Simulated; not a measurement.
# Ba4Ge2Si2N2, a composed functional: a self-consistent calculation at fixed positions

Program: an electronic-structure code (development build), plane waves with its own PAW datasets. The cell is a slab in vacuum. It was generated, and needn't be a real material.

## Input

Lengths are in Å, energies in eV and positions fractional. Keys for the starting density, mixing and convergence are left out.

```yaml
crystal:
  lattice:
    - [7.130567, 0.0, 0.0]
    - [2.998837, 8.672806, 0.0]
    - [0.0, 0.0, 19.19237659]
  atoms:
    - { symbol: Ba, position: [0.799955, 0.963052, 0.55118309] }
    - { symbol: Ba, position: [0.201852, 0.03868, 0.44549078] }
    - { symbol: Ba, position: [0.812947, 0.381287, 0.55143808] }
    - { symbol: Ba, position: [0.18917, 0.612509, 0.44306494] }
    - { symbol: Ge, position: [0.33885, 0.304837, 0.55711582] }
    - { symbol: Ge, position: [0.654383, 0.708403, 0.44288418] }
    - { symbol: Si, position: [0.468032, 0.75115, 0.5507587] }
    - { symbol: Si, position: [0.529257, 0.253298, 0.45040182] }
    - { symbol: "N", position: [0.1918, 0.828162, 0.55414596] }
    - { symbol: "N", position: [0.819625, 0.169493, 0.44526723] }
kpoints:
  mp_grid: { grid: [3, 2, 1], shift: [0.5, 0.0, 0.0] }
magnetization:
  spin_polarized: false
scf:
  occupations: { method: fermi_dirac, width: 0.0104 }
  lower_state_search: "off"
hamiltonian:
  pseudopotentials: { kind: paw }
  xc: { exchange: { rpw86: 0.66, pbe: 0.34 }, correlation: pbe }
efield:
  axis: 3
  dipole_correction: true
basis:
  ecutwfc: 420
```

## Result

- Free energy: -34639.4146 eV per cell, -3463.9415 eV per atom (its zero depends on the PAW datasets)
- Energy extrapolated to zero smearing: -34639.4123 eV per cell
- Valence electrons: 86
- k-points at the start of the run: 4
- Spin: not polarised

Electrons near each atom are the smooth valence density's integral over a sphere (radii in Å: Ba 1.40, Ge 1.40, Si 1.40, N 1.02). The spheres may overlap, only waves up to 11 Å⁻¹ are summed, and the values aren't ionic charges.

| Atom | Electrons |
|---|---|
| Ba 1 | 7.38 |
| Ba 2 | 7.38 |
| Ba 3 | 7.35 |
| Ba 4 | 7.34 |
| Ge 5 | 12.79 |
| Ge 6 | 12.79 |
| Si 7 | 3.41 |
| Si 8 | 3.28 |
| N 9 | 4.67 |
| N 10 | 4.64 |

Long-wave Fourier components of the smooth valence density, as its integral over the cell times exp(-iG·r), in electrons:

| h k l | d, Å | Re | Im |
|---|---|---|---|
| 0 0 1 | 19.192 | -79.3 | -0.49 |
| 0 0 2 | 9.596 | 61.2 | 0.76 |
| 0 1 0 | 8.673 | 0.50 | 0.01 |
| 0 1 1 | 7.903 | 5.56 | -0.23 |
| 0 1 -1 | 7.903 | -6.60 | 0.30 |
| 1 0 0 | 6.739 | -6.40 | -0.53 |
| 1 1 0 | 6.437 | 0.44 | 0.12 |
| 0 1 2 | 6.434 | -10.5 | 0.35 |
| 0 1 -2 | 6.434 | 11.6 | -0.64 |
| 0 0 3 | 6.397 | -37.0 | -0.70 |
| 1 0 1 | 6.359 | 7.92 | 0.34 |
| 1 0 -1 | 6.359 | 3.77 | 0.40 |
| 1 1 1 | 6.103 | -5.43 | 0.04 |
| 1 1 -1 | 6.103 | 4.58 | -0.21 |

This state isn't known to be the ground state.
